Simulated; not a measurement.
# NiBr2, a composed functional: a self-consistent calculation at fixed positions

Program: an electronic-structure code (development build), plane waves with its own PAW datasets. The cell matches entry 1010054 of the Crystallography Open Database, at 0.996 times its volume per atom.

## Input

Lengths are in Å, energies in eV and positions fractional. Keys for the starting density, mixing and convergence are left out.

```yaml
crystal:
  lattice:
    - [3.709552, 0.0, 0.0]
    - [-1.854776, 3.212572, 0.0]
    - [-1.854776, 1.070857, 6.091054]
  atoms:
    - { symbol: Ni, position: [0.0, 0.0, 0.0] }
    - { symbol: Br, position: [0.255, 0.745, 0.765] }
    - { symbol: Br, position: [0.745, 0.255, 0.235] }
kpoints:
  mp_grid: { grid: [4, 4, 2], shift: [0, 0, 0] }
magnetization:
  spin_polarized: false
scf:
  occupations: { method: fermi_dirac, width: 0.0314 }
hamiltonian:
  pseudopotentials: { kind: paw }
  xc:
    exchange: pbe
    correlation: pbe
    exx: { coeff: 0.407, omega: 0.128 }
basis:
  ecutwfc: 420
```

## Result

The hybrid ran on the mesh above. Its free energy and density were then corrected to a 6×6×3 mesh, by adding the change that a PBE run showed between the two meshes.

- Free energy: -11410.4960 eV per cell, -3803.4987 eV per atom (its zero depends on the PAW datasets)
- Valence electrons: 32
- k-points at the start of the run: 14
- Spin: not polarised

Electrons near each atom are the smooth valence density's integral over a sphere (radii in Å: Ni 1.38, Br 1.40). The spheres may overlap, only waves up to 11 Å⁻¹ are summed, and the values aren't ionic charges.

| Atom | Electrons |
|---|---|
| Ni 1 | 17.17 |
| Br 2 | 6.14 |
| Br 3 | 6.14 |

Long-wave Fourier components of the smooth valence density, as its integral over the cell times exp(-iG·r), in electrons:

| h k l | d, Å | Re | Im |
|---|---|---|---|
| 0 0 1 | 6.091 | 17.6 | 0.00 |
| 0 1 0 | 3.164 | 13.6 | 0.00 |
| 1 -1 -1 | 3.164 | 13.6 | 0.00 |
| 1 0 0 | 3.164 | 13.6 | 0.00 |
| 0 0 2 | 3.046 | 7.88 | 0.00 |
| 0 1 1 | 3.031 | 7.75 | 0.00 |
| 1 0 -1 | 3.031 | 7.75 | 0.00 |
| 1 -1 0 | 3.031 | 7.73 | 0.00 |
| 0 1 -1 | 2.628 | 16.7 | 0.00 |
| 1 0 1 | 2.628 | 16.7 | 0.00 |
| 1 -1 -2 | 2.628 | 17.0 | 0.00 |
| 0 1 2 | 2.413 | 11.4 | 0.00 |
| 1 0 -2 | 2.413 | 11.4 | 0.00 |
| 1 -1 1 | 2.413 | 11.4 | 0.00 |

This state isn't known to be the ground state.
